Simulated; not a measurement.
# Ni2Si2Er2, PBE: a self-consistent calculation at fixed positions

Program: an electronic-structure code (development build), plane waves with its own PAW datasets. The cell is a known structure type with other elements put in, at an estimated volume. It was generated, and needn't be a real material.

## Input

Lengths are in Å, energies in eV and positions fractional. Keys for the starting density, mixing and convergence are left out.

```yaml
crystal:
  lattice:
    - [3.97150473, 0.0, 0.0]
    - [0.0, 3.97150473, 0.0]
    - [0.0, 0.0, 6.26799185]
  atoms:
    - { symbol: Ni, position: [0.75, 0.25, 0.0], spin: 2.0 }
    - { symbol: Ni, position: [0.25, 0.75, 0.0], spin: 2.0 }
    - { symbol: Si, position: [0.25, 0.25, 0.175], spin: 0.0 }
    - { symbol: Si, position: [0.75, 0.75, 0.825], spin: 0.0 }
    - { symbol: Er, position: [0.25, 0.25, 0.679], spin: 3.0 }
    - { symbol: Er, position: [0.75, 0.75, 0.321], spin: 3.0 }
kpoints:
  mp_grid: { grid: [5, 5, 3], shift: [0.5, 0.5, 0.0] }
magnetization:
  spin_polarized: true
scf:
  occupations: { method: fermi_dirac }
hamiltonian:
  pseudopotentials: { kind: paw }
  xc: pbe
basis:
  ecutwfc: 420
```

## Result

- Free energy: -37129.5607 eV per cell, -6188.2601 eV per atom (its zero depends on the PAW datasets)
- Energy extrapolated to zero smearing: -37129.4151 eV per cell
- Valence electrons: 88
- k-points at the start of the run: 38 (the crystal's symmetry wasn't imposed)
- Spin: collinear
- Total spin moment of the cell: about 5.2 μB

Electrons near each atom are the smooth valence density's integral over a sphere (radii in Å: Ni 1.38, Si 1.40, Er 1.40). The spheres may overlap, only waves up to 11 Å⁻¹ are summed, and the values aren't ionic charges. The spin moments are the program's own, from other spheres that don't overlap.

| Atom | Electrons | Spin moment, μB |
|---|---|---|
| Ni 1 | 18.24 | 0.01 |
| Ni 2 | 18.24 | 0.01 |
| Si 3 | 3.86 | 0.00 |
| Si 4 | 3.86 | 0.00 |
| Er 5 | 20.03 | 2.61 |
| Er 6 | 20.03 | 2.61 |

Long-wave Fourier components of the smooth valence density, as the integral over the cell of the density times exp(-iG·r), in electrons:

| h k l | d, Å | Re | Im |
|---|---|---|---|
| 0 0 1 | 6.268 | 19.5 | 0.00 |
| 0 1 1 | 3.355 | 25.3 | 0.00 |
| 0 1 -1 | 3.355 | -25.3 | 0.00 |
| 1 0 1 | 3.355 | 25.3 | 0.00 |
| 1 0 -1 | 3.355 | -25.3 | 0.00 |
| 0 0 2 | 3.134 | 7.38 | 0.00 |
| 1 1 0 | 2.808 | -3.05 | 0.00 |
| 1 -1 0 | 2.808 | 3.05 | 0.00 |
| 1 1 1 | 2.563 | 35.7 | 0.00 |
| 1 1 -1 | 2.563 | 35.6 | 0.00 |
| 1 -1 1 | 2.563 | -35.7 | 0.00 |
| 1 -1 -1 | 2.563 | -35.6 | 0.00 |
| 0 1 2 | 2.460 | -20.2 | 0.00 |
| 0 1 -2 | 2.460 | 20.2 | 0.00 |

This state isn't known to be the ground state. An open f shell has many self-consistent states, and a run often ends in a higher one.
